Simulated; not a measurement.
# Te2, a composed functional: a self-consistent calculation at fixed positions

Program: an electronic-structure code (development build), plane waves with its own PAW datasets. The cell is a known structure type with other elements put in, at an estimated volume. It was generated, and needn't be a real material.

## Input

Lengths are in Å, energies in eV and positions fractional. Keys for the starting density, mixing and convergence are left out.

```yaml
crystal:
  lattice:
    - [4.595927, 0.0, 0.0]
    - [-2.297963, 3.980194, 0.0]
    - [0.0, -2.653459, 3.997453]
  atoms:
    - { symbol: Te, position: [0.23362, 0.46724, 0.70086] }
    - { symbol: Te, position: [0.76638, 0.53276, 0.29914] }
kpoints:
  mp_grid: { grid: [5, 5, 5], shift: [0.0, 0.0, 0.5] }
magnetization:
  spin_polarized: false
scf:
  occupations: { method: fermi_dirac }
  lower_state_search: "off"
hamiltonian:
  pseudopotentials: { kind: paw }
  xc: { exchange: slater, correlation: pbe }
basis:
  ecutwfc: 420
```

## Result

- Free energy: -13535.1146 eV per cell, -6767.5573 eV per atom (its zero depends on the PAW datasets)
- Energy extrapolated to zero smearing: -13535.0871 eV per cell
- Valence electrons: 32
- k-points at the start of the run: 19
- Spin: not polarised

Electrons near each atom are the smooth valence density's integral over a sphere (radii in Å: Te 1.40). The spheres may overlap, only waves up to 11 Å⁻¹ are summed, and the values aren't ionic charges.

| Atom | Electrons |
|---|---|
| Te 1 | 13.85 |
| Te 2 | 13.85 |

Long-wave Fourier components of the smooth valence density, as its integral over the cell times exp(-iG·r), in electrons:

| h k l | d, Å | Re | Im |
|---|---|---|---|
| 0 0 1 | 3.998 | -6.90 | 0.00 |
| 1 0 0 | 3.778 | 2.26 | 0.00 |
| 0 1 -1 | 3.778 | 2.26 | 0.00 |
| 1 -1 0 | 3.778 | 2.26 | 0.00 |
| 0 1 0 | 3.316 | -19.7 | 0.00 |
| 1 0 -1 | 3.316 | -19.7 | 0.00 |
| 1 -1 1 | 3.316 | -19.7 | 0.00 |
| 1 0 1 | 2.395 | 13.6 | 0.00 |
| 0 1 -2 | 2.395 | 13.6 | 0.00 |
| 1 -1 -1 | 2.395 | 13.6 | 0.00 |
| 1 1 -1 | 2.298 | 14.2 | 0.00 |
| 1 -2 1 | 2.298 | 14.2 | 0.00 |
| 2 -1 0 | 2.298 | 14.2 | 0.00 |
| 0 1 1 | 2.054 | 6.15 | 0.00 |

This state isn't known to be the ground state.
